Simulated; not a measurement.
# Pb4Mg4Ba2, PBE0: a self-consistent calculation at fixed positions

Program: an electronic-structure code (development build), plane waves with its own PAW datasets. The cell is strained, with displaced atoms. It was generated, and needn't be a real material.

## Input

Lengths are in Å, energies in eV and positions fractional. Keys for the starting density, mixing and convergence are left out.

```yaml
crystal:
  lattice:
    - [5.115933, -0.039245, 0.046195]
    - [-0.039245, 5.088601, 0.003741]
    - [0.111884, 0.009061, 12.436565]
  atoms:
    - { symbol: Pb, position: [0.03315, 0.55075, 0.843406] }
    - { symbol: Pb, position: [0.466846, 0.929833, 0.146341] }
    - { symbol: Mg, position: [0.965907, 0.030159, 0.992625] }
    - { symbol: Mg, position: [0.483051, 0.479717, 0.015852] }
    - { symbol: Mg, position: [0.049785, 0.522581, 0.638854] }
    - { symbol: Mg, position: [0.433741, 0.999551, 0.384456] }
    - { symbol: Ba, position: [0.047919, 0.495034, 0.22184] }
    - { symbol: Ba, position: [0.54156, 0.02636, 0.734136] }
    - { symbol: Pb, position: [0.999182, 0.010267, 0.482955] }
    - { symbol: Pb, position: [0.503407, 0.493033, 0.49324] }
kpoints:
  mp_grid: { grid: [2, 2, 1], shift: [0, 0, 0] }
magnetization:
  spin_polarized: false
scf:
  occupations: { method: cold, width: 0.0315 }
hamiltonian:
  pseudopotentials: { kind: paw }
  xc: pbe0
basis:
  ecutwfc: 420
```

## Result

The hybrid ran on the mesh above. Its free energy and density were then corrected to a 4×4×2 mesh, by adding the change that a PBE run showed between the two meshes.

- Free energy: -67234.2874 eV per cell, -6723.4287 eV per atom (its zero depends on the PAW datasets)
- Valence electrons: 116
- k-points at the start of the run: 4
- Spin: not polarised

Electrons near each atom are the smooth valence density's integral over a sphere (radii in Å: Pb 1.40, Mg 1.40, Ba 1.40). The spheres may overlap, only waves up to 11 Å⁻¹ are summed, and the values aren't ionic charges.

| Atom | Electrons |
|---|---|
| Pb 1 | 12.16 |
| Pb 2 | 12.17 |
| Mg 3 | 8.73 |
| Mg 4 | 8.79 |
| Mg 5 | 8.96 |
| Mg 6 | 9.04 |
| Ba 7 | 7.35 |
| Ba 8 | 7.32 |
| Pb 9 | 12.11 |
| Pb 10 | 12.07 |

Long-wave Fourier components of the smooth valence density, as its integral over the cell times exp(-iG·r), in electrons:

| h k l | d, Å | Re | Im |
|---|---|---|---|
| 0 0 1 | 12.435 | -4.58 | -0.91 |
| 0 0 2 | 6.218 | 18.6 | -1.86 |
| 1 0 0 | 5.115 | 0.08 | -9.79 |
| 0 1 0 | 5.088 | -0.56 | 4.31 |
| 1 0 1 | 4.761 | -2.10 | 19.0 |
| 0 1 1 | 4.712 | -1.75 | -13.2 |
| 0 1 -1 | 4.706 | -3.02 | 18.1 |
| 1 0 -1 | 4.701 | 5.32 | -15.5 |
| 0 0 3 | 4.145 | -12.0 | -10.5 |
| 1 0 2 | 3.985 | -3.16 | 8.59 |
| 0 1 2 | 3.941 | 5.38 | -1.92 |
| 0 1 -2 | 3.934 | 1.14 | -7.90 |
| 1 0 -2 | 3.916 | -3.35 | -3.40 |
| 1 -1 0 | 3.635 | -8.45 | 4.07 |

This state isn't known to be the ground state.
